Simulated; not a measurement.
# Au8Sc, PBE: a self-consistent calculation at fixed positions

Program: an electronic-structure code (development build), plane waves with its own PAW datasets. The system is an isolated atom, molecule or cluster in a periodic box.

## Input

Lengths are in Å, energies in eV and positions fractional. Keys for the starting density, mixing and convergence are left out.

```yaml
crystal:
  lattice:
    - [15.584035, 0.0, 0.0]
    - [0.0, 15.662252, 0.0]
    - [0.0, 0.0, 15.124114]
  atoms:
    - { symbol: Au, position: [0.415266079, 0.597270567, 0.365060694] }
    - { symbol: Au, position: [0.490650878, 0.321301028, 0.456141551] }
    - { symbol: Au, position: [0.677086347, 0.549674171, 0.505604761] }
    - { symbol: Sc, position: [0.504241099, 0.498554258, 0.498837844] }
    - { symbol: Au, position: [0.584965438, 0.469337904, 0.332733377] }
    - { symbol: Au, position: [0.422723874, 0.529066395, 0.667266623] }
    - { symbol: Au, position: [0.322913653, 0.45067049, 0.489128348] }
    - { symbol: Au, position: [0.512822212, 0.678698972, 0.543962145] }
    - { symbol: Au, position: [0.587870815, 0.401451773, 0.632352052] }
kpoints:
  mp_grid: { grid: [1, 1, 1], shift: [0.0, 0.0, 0.0] }
magnetization:
  spin_polarized: true
scf:
  occupations: { method: gaussian, width: 0.0198 }
hamiltonian:
  pseudopotentials: { kind: paw }
  xc: pbe
basis:
  ecutwfc: 420
```

## Result

- Free energy: -107320.1745 eV per cell, -11924.4638 eV per atom (its zero depends on the PAW datasets)
- Energy extrapolated to zero smearing: -107320.1745 eV per cell
- Valence electrons: 163
- k-points at the start of the run: 1
- Spin: collinear
- Total spin moment of the cell: about 3.0 μB

Electrons near each atom are the smooth valence density's integral over a sphere (radii in Å: Au 1.40, Sc 1.40). The spheres may overlap, only waves up to 11 Å⁻¹ are summed, and the values aren't ionic charges. The spin moments are the program's own, from other spheres that don't overlap.

| Atom | Electrons | Spin moment, μB |
|---|---|---|
| Au 1 | 17.59 | 0.19 |
| Au 2 | 17.59 | 0.18 |
| Au 3 | 17.60 | 0.18 |
| Sc 4 | 9.36 | 0.21 |
| Au 5 | 17.60 | 0.18 |
| Au 6 | 17.59 | 0.19 |
| Au 7 | 17.58 | 0.20 |
| Au 8 | 17.59 | 0.19 |
| Au 9 | 17.60 | 0.18 |

Long-wave Fourier components of the smooth valence density, as its integral over the cell times exp(-iG·r), in electrons:

| h k l | d, Å | Re | Im |
|---|---|---|---|
| 0 1 0 | 15.662 | -129 | -0.36 |
| 1 0 0 | 15.584 | -129 | 1.78 |
| 0 0 1 | 15.124 | -127 | -0.88 |
| 1 1 0 | 11.047 | 100 | -1.21 |
| 1 -1 0 | 11.047 | 96.6 | -1.55 |
| 0 1 1 | 10.880 | 98.3 | 1.19 |
| 0 1 -1 | 10.880 | 97.8 | -0.49 |
| 1 0 1 | 10.853 | 97.3 | -1.11 |
| 1 0 -1 | 10.853 | 99.2 | -1.65 |
| 1 1 1 | 8.921 | -69.7 | 0.54 |
| 1 1 -1 | 8.921 | -68.0 | 1.05 |
| 1 -1 1 | 8.921 | -77.9 | 1.05 |
| 1 -1 -1 | 8.921 | -72.6 | 1.49 |
| 0 2 0 | 7.831 | 60.9 | 0.54 |

This state isn't known to be the ground state.
